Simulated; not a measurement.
# Br2N2Hf2, PBE: a self-consistent calculation at fixed positions

Program: an electronic-structure code (development build), plane waves with its own PAW datasets. The cell is disordered. It was generated, and needn't be a real material.

## Input

Lengths are in Å, energies in eV and positions fractional. Keys for the starting density, mixing and convergence are left out.

```yaml
crystal:
  lattice:
    - [4.984028, -0.360459, -1.161485]
    - [-0.556276, 5.2242, -0.776596]
    - [-0.853418, -0.522042, 5.721819]
  atoms:
    - { symbol: Br, position: [0.107403, 0.38199, 0.292258] }
    - { symbol: Br, position: [0.532342, 0.171319, 0.168681] }
    - { symbol: "N", position: [0.784754, 0.13159, 0.855491] }
    - { symbol: "N", position: [0.041628, 0.442908, 0.794286] }
    - { symbol: Hf, position: [0.106202, 0.948687, 0.581217] }
    - { symbol: Hf, position: [0.613633, 0.628647, 0.902155] }
kpoints:
  mp_grid: { grid: [4, 4, 4], shift: [0.0, 0.5, 0.0] }
magnetization:
  spin_polarized: false
scf:
  occupations: { method: fermi_dirac }
  lower_state_search: "off"
hamiltonian:
  pseudopotentials: { kind: paw }
  xc: pbe
basis:
  ecutwfc: 420
```

## Result

- Free energy: -37769.5395 eV per cell, -6294.9233 eV per atom (its zero depends on the PAW datasets)
- Energy extrapolated to zero smearing: -37769.4454 eV per cell
- Valence electrons: 76
- k-points at the start of the run: 32
- Spin: not polarised

Electrons near each atom are the smooth valence density's integral over a sphere (radii in Å: Br 1.40, N 1.02, Hf 1.40). The spheres may overlap, only waves up to 11 Å⁻¹ are summed, and the values aren't ionic charges.

| Atom | Electrons |
|---|---|
| Br 1 | 6.01 |
| Br 2 | 6.03 |
| N 3 | 4.35 |
| N 4 | 4.34 |
| Hf 5 | 23.43 |
| Hf 6 | 23.43 |

Long-wave Fourier components of the smooth valence density, as its integral over the cell times exp(-iG·r), in electrons:

| h k l | d, Å | Re | Im |
|---|---|---|---|
| 0 0 1 | 5.190 | 3.86 | 21.7 |
| 0 1 0 | 5.037 | 3.13 | 10.1 |
| 1 0 0 | 4.651 | 4.70 | 1.76 |
| 1 0 -1 | 4.473 | -23.1 | 21.9 |
| 0 1 -1 | 4.284 | -11.7 | 1.99 |
| 1 -1 0 | 3.910 | 21.8 | -8.20 |
| 1 1 -1 | 3.379 | -28.4 | -19.1 |
| 1 -1 -1 | 3.310 | 0.16 | 1.69 |
| 0 1 1 | 3.184 | -34.3 | 3.79 |
| 1 1 0 | 3.073 | 13.0 | -19.3 |
| 1 -1 1 | 2.964 | 5.95 | 26.3 |
| 1 0 1 | 2.927 | -26.7 | 23.4 |
| 1 0 -2 | 2.795 | 19.7 | 16.7 |
| 1 1 -2 | 2.640 | 1.29 | 2.44 |

This state isn't known to be the ground state.
